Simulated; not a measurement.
# N, r2SCAN: a self-consistent calculation at fixed positions

Program: an electronic-structure code (development build), plane waves with its own PAW datasets. The system is an isolated atom, molecule or cluster in a periodic box.

## Input

Lengths are in Å, energies in eV and positions fractional. Keys for the starting density, mixing and convergence are left out.

```yaml
crystal:
  lattice:
    - [11.511901, 0.0, 0.0]
    - [0.0, 8.255005, 0.0]
    - [0.0, 0.0, 8.646422]
  atoms:
    - { symbol: "N", position: [0.017075, 0.118169, 0.075492] }
kpoints:
  mp_grid: { grid: [1, 1, 1], shift: [0.0, 0.0, 0.0] }
magnetization:
  spin_polarized: false
scf:
  occupations: { method: fermi_dirac }
  lower_state_search: "off"
hamiltonian:
  pseudopotentials: { kind: paw }
  xc: r2scan
basis:
  ecutwfc: 500
```

## Result

- Free energy: -376.1280 eV per cell, -376.1280 eV per atom (its zero depends on the PAW datasets)
- Energy extrapolated to zero smearing: -375.9200 eV per cell
- Valence electrons: 5
- k-points at the start of the run: 1
- Spin: not polarised

Electrons near each atom are the smooth valence density's integral over a sphere (radii in Å: N 1.02). The spheres may overlap, only waves up to 11 Å⁻¹ are summed, and the values aren't ionic charges.

| Atom | Electrons |
|---|---|
| N 1 | 3.99 |

Long-wave Fourier components of the smooth valence density, as its integral over the cell times exp(-iG·r), in electrons:

| h k l | d, Å | Re | Im |
|---|---|---|---|
| 1 0 0 | 11.512 | 4.80 | -0.52 |
| 0 0 1 | 8.646 | 4.18 | -2.15 |
| 0 1 0 | 8.255 | 3.44 | -3.16 |
| 1 0 1 | 6.913 | 3.79 | -2.49 |
| 1 0 -1 | 6.913 | 4.24 | 1.63 |
| 1 1 0 | 6.708 | 2.98 | -3.39 |
| 1 -1 0 | 6.708 | 3.63 | 2.68 |
| 0 1 1 | 5.971 | 1.52 | -4.12 |
| 0 1 -1 | 5.971 | 4.24 | -1.16 |
| 2 0 0 | 5.756 | 4.25 | -0.93 |
| 1 1 1 | 5.300 | 1.04 | -4.12 |
| 1 1 -1 | 5.300 | 3.96 | -1.56 |
| 1 -1 1 | 5.300 | 4.20 | 0.68 |
| 1 -1 -1 | 5.300 | 1.89 | 3.81 |

This state isn't known to be the ground state.
